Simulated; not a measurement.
# Mg2Sb2Sr, HSE06: a self-consistent calculation at fixed positions

Program: an electronic-structure code (development build), plane waves with its own PAW datasets. The cell is strained, with displaced atoms. It was generated, and needn't be a real material.

## Input

Lengths are in Å, energies in eV and positions fractional. Keys for the starting density, mixing and convergence are left out.

```yaml
crystal:
  lattice:
    - [4.543503, 0.099123, 0.036813]
    - [-2.185909, 4.131074, -0.026478]
    - [0.061329, -0.015528, 7.7239]
  atoms:
    - { symbol: Mg, position: [0.339091, 0.671965, 0.622104] }
    - { symbol: Mg, position: [0.659023, 0.320833, 0.363092] }
    - { symbol: Sb, position: [0.334447, 0.656403, 0.25199] }
    - { symbol: Sb, position: [0.682352, 0.355803, 0.758672] }
    - { symbol: Sr, position: [0.998908, 0.002415, 0.997853] }
kpoints:
  mp_grid: { grid: [3, 3, 1], shift: [0, 0, 0] }
magnetization:
  spin_polarized: false
scf:
  occupations: { method: fermi_dirac }
hamiltonian:
  pseudopotentials: { kind: paw }
  xc: hse06
basis:
  ecutwfc: 420
```

## Result

The hybrid ran on the mesh above. Its free energy and density were then corrected to a 5×4×3 mesh, by adding the change that a PBE run showed between the two meshes.

- Free energy: -20376.7039 eV per cell, -4075.3408 eV per atom (its zero depends on the PAW datasets)
- Valence electrons: 60
- k-points at the start of the run: 5
- Spin: not polarised

Electrons near each atom are the smooth valence density's integral over a sphere (radii in Å: Mg 1.40, Sb 1.40, Sr 1.40). The spheres may overlap, only waves up to 11 Å⁻¹ are summed, and the values aren't ionic charges.

| Atom | Electrons |
|---|---|
| Mg 1 | 8.87 |
| Mg 2 | 8.87 |
| Sb 3 | 13.30 |
| Sb 4 | 13.27 |
| Sr 5 | 8.02 |

Long-wave Fourier components of the smooth valence density, as its integral over the cell times exp(-iG·r), in electrons:

| h k l | d, Å | Re | Im |
|---|---|---|---|
| 0 0 1 | 7.723 | -3.56 | -0.47 |
| 0 1 0 | 4.178 | -14.2 | 0.26 |
| 1 0 0 | 4.062 | -12.5 | 0.53 |
| 1 -1 0 | 3.920 | -11.8 | 0.41 |
| 0 0 2 | 3.861 | -16.4 | 1.53 |
| 0 1 -1 | 3.681 | 3.18 | -0.44 |
| 0 1 1 | 3.668 | 17.1 | -1.57 |
| 1 0 1 | 3.614 | 2.06 | 2.50 |
| 1 0 -1 | 3.577 | 19.8 | -0.24 |
| 1 -1 1 | 3.518 | 19.1 | -0.79 |
| 1 -1 -1 | 3.473 | 1.92 | -1.23 |
| 0 1 -2 | 2.842 | 1.80 | 0.93 |
| 0 1 2 | 2.829 | 27.2 | 0.40 |
| 1 0 2 | 2.816 | 0.23 | -1.82 |

This state isn't known to be the ground state.
